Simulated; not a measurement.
# Se2Lu2InNaS2, r2SCAN: a self-consistent calculation at fixed positions

Program: an electronic-structure code (development build), plane waves with its own PAW datasets. The cell is a stack of two films. It was generated, and needn't be a real material.

## Input

Lengths are in Å, energies in eV and positions fractional. Keys for the starting density, mixing and convergence are left out.

```yaml
crystal:
  lattice:
    - [3.684345, 0.040575, 0.006828]
    - [1.877309, 3.388518, 0.01383]
    - [0.023698, 0.041741, 13.460229]
  atoms:
    - { symbol: Se, position: [0.019667, 0.047149, 0.077338] }
    - { symbol: Se, position: [0.508536, 0.342011, 0.295775] }
    - { symbol: Lu, position: [0.792475, 0.626584, 0.167257] }
    - { symbol: Lu, position: [0.160871, 0.958914, 0.459214] }
    - { symbol: In, position: [0.879605, 0.081508, 0.678835] }
    - { symbol: Na, position: [0.277534, 0.286751, 0.922834] }
    - { symbol: S, position: [0.07465, 0.451541, 0.563095] }
    - { symbol: S, position: [0.545645, 0.69594, 0.772438] }
kpoints:
  mp_grid: { grid: [6, 5, 2], shift: [0.5, 0.0, 0.5] }
magnetization:
  spin_polarized: false
scf:
  occupations: { method: fermi_dirac }
  lower_state_search: "off"
hamiltonian:
  pseudopotentials: { kind: paw }
  xc: r2scan
basis:
  ecutwfc: 500
```

## Result

- Free energy: -49363.6096 eV per cell, -6170.4512 eV per atom (its zero depends on the PAW datasets)
- Energy extrapolated to zero smearing: -49363.5625 eV per cell
- Valence electrons: 116
- k-points at the start of the run: 30
- Spin: not polarised

Electrons near each atom are the smooth valence density's integral over a sphere (radii in Å: Se 1.40, Lu 1.40, In 1.40, Na 1.40, S 1.32). The spheres may overlap, only waves up to 11 Å⁻¹ are summed, and the values aren't ionic charges.

| Atom | Electrons |
|---|---|
| Se 1 | 15.56 |
| Se 2 | 15.27 |
| Lu 3 | 23.30 |
| Lu 4 | 23.11 |
| In 5 | 11.67 |
| Na 6 | 8.29 |
| S 7 | 5.74 |
| S 8 | 5.47 |

Long-wave Fourier components of the smooth valence density, as its integral over the cell times exp(-iG·r), in electrons:

| h k l | d, Å | Re | Im |
|---|---|---|---|
| 0 0 1 | 13.460 | -4.25 | -26.3 |
| 0 0 2 | 6.730 | 0.42 | -16.9 |
| 0 0 3 | 4.487 | -16.7 | -13.3 |
| 0 1 0 | 3.368 | 11.2 | -4.33 |
| 0 0 4 | 3.365 | -0.52 | 19.5 |
| 0 1 1 | 3.272 | -7.81 | 9.75 |
| 0 1 -1 | 3.262 | -19.1 | -12.2 |
| 1 1 0 | 3.261 | 13.5 | -14.4 |
| 1 0 0 | 3.203 | 18.6 | -0.44 |
| 1 1 1 | 3.174 | -23.3 | 3.27 |
| 1 1 -1 | 3.165 | -14.8 | -0.57 |
| 1 0 1 | 3.116 | 8.97 | 16.5 |
| 1 0 -1 | 3.116 | -8.81 | 12.6 |
| 0 1 2 | 3.019 | 37.7 | 0.80 |

This state isn't known to be the ground state.
